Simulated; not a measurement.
# CaMg2Sb2, a composed functional: a self-consistent calculation at fixed positions

Program: an electronic-structure code (development build), plane waves with its own PAW datasets. The cell is disordered. It was generated, and needn't be a real material.

## Input

Lengths are in Å, energies in eV and positions fractional. Keys for the starting density, mixing and convergence are left out.

```yaml
crystal:
  lattice:
    - [6.476397, -0.340606, 0.445512]
    - [-0.329942, 5.833627, 0.347189]
    - [0.477093, 0.243639, 4.346196]
  atoms:
    - { symbol: Ca, position: [0.309425, 0.158289, 0.691482] }
    - { symbol: Mg, position: [0.922577, 0.968437, 0.32344] }
    - { symbol: Mg, position: [0.80317, 0.316037, 0.801173] }
    - { symbol: Sb, position: [0.601724, 0.763327, 0.940697] }
    - { symbol: Sb, position: [0.123309, 0.520107, 0.187455] }
kpoints:
  mp_grid: { grid: [3, 3, 4], shift: [0.5, 0.5, 0.5] }
magnetization:
  spin_polarized: false
scf:
  occupations: { method: fermi_dirac, width: 0.0228 }
  lower_state_search: "off"
hamiltonian:
  pseudopotentials: { kind: paw }
  xc: { exchange: b88, correlation: pbe }
basis:
  ecutwfc: 420
```

## Result

- Free energy: -18684.9001 eV per cell, -3736.9800 eV per atom (its zero depends on the PAW datasets)
- Energy extrapolated to zero smearing: -18684.8976 eV per cell
- Valence electrons: 60
- k-points at the start of the run: 18
- Spin: not polarised

Electrons near each atom are the smooth valence density's integral over a sphere (radii in Å: Ca 1.40, Mg 1.40, Sb 1.40). The spheres may overlap, only waves up to 11 Å⁻¹ are summed, and the values aren't ionic charges.

| Atom | Electrons |
|---|---|
| Ca 1 | 8.34 |
| Mg 2 | 8.80 |
| Mg 3 | 8.78 |
| Sb 4 | 13.01 |
| Sb 5 | 13.05 |

Long-wave Fourier components of the smooth valence density, as the integral over the cell of the density times exp(-iG·r), in electrons:

| h k l | d, Å | Re | Im |
|---|---|---|---|
| 1 0 0 | 6.351 | 6.71 | 3.54 |
| 0 1 0 | 5.773 | -2.13 | 1.26 |
| 1 -1 0 | 4.567 | 0.81 | 12.9 |
| 0 0 1 | 4.277 | 11.3 | 0.72 |
| 1 1 0 | 4.027 | -8.90 | -1.41 |
| 1 0 1 | 3.901 | -13.6 | -10.2 |
| 0 1 1 | 3.670 | 1.85 | 12.5 |
| 1 1 1 | 3.295 | 12.6 | -9.27 |
| 1 0 -1 | 3.275 | 0.70 | 20.0 |
| 0 1 -1 | 3.242 | -18.0 | 5.41 |
| 2 0 0 | 3.175 | -2.96 | -3.84 |
| 1 -1 1 | 3.174 | 4.23 | 8.65 |
| 1 -1 -1 | 3.072 | -13.7 | 11.2 |
| 2 -1 0 | 2.943 | -11.4 | 2.21 |

This state isn't known to be the ground state.
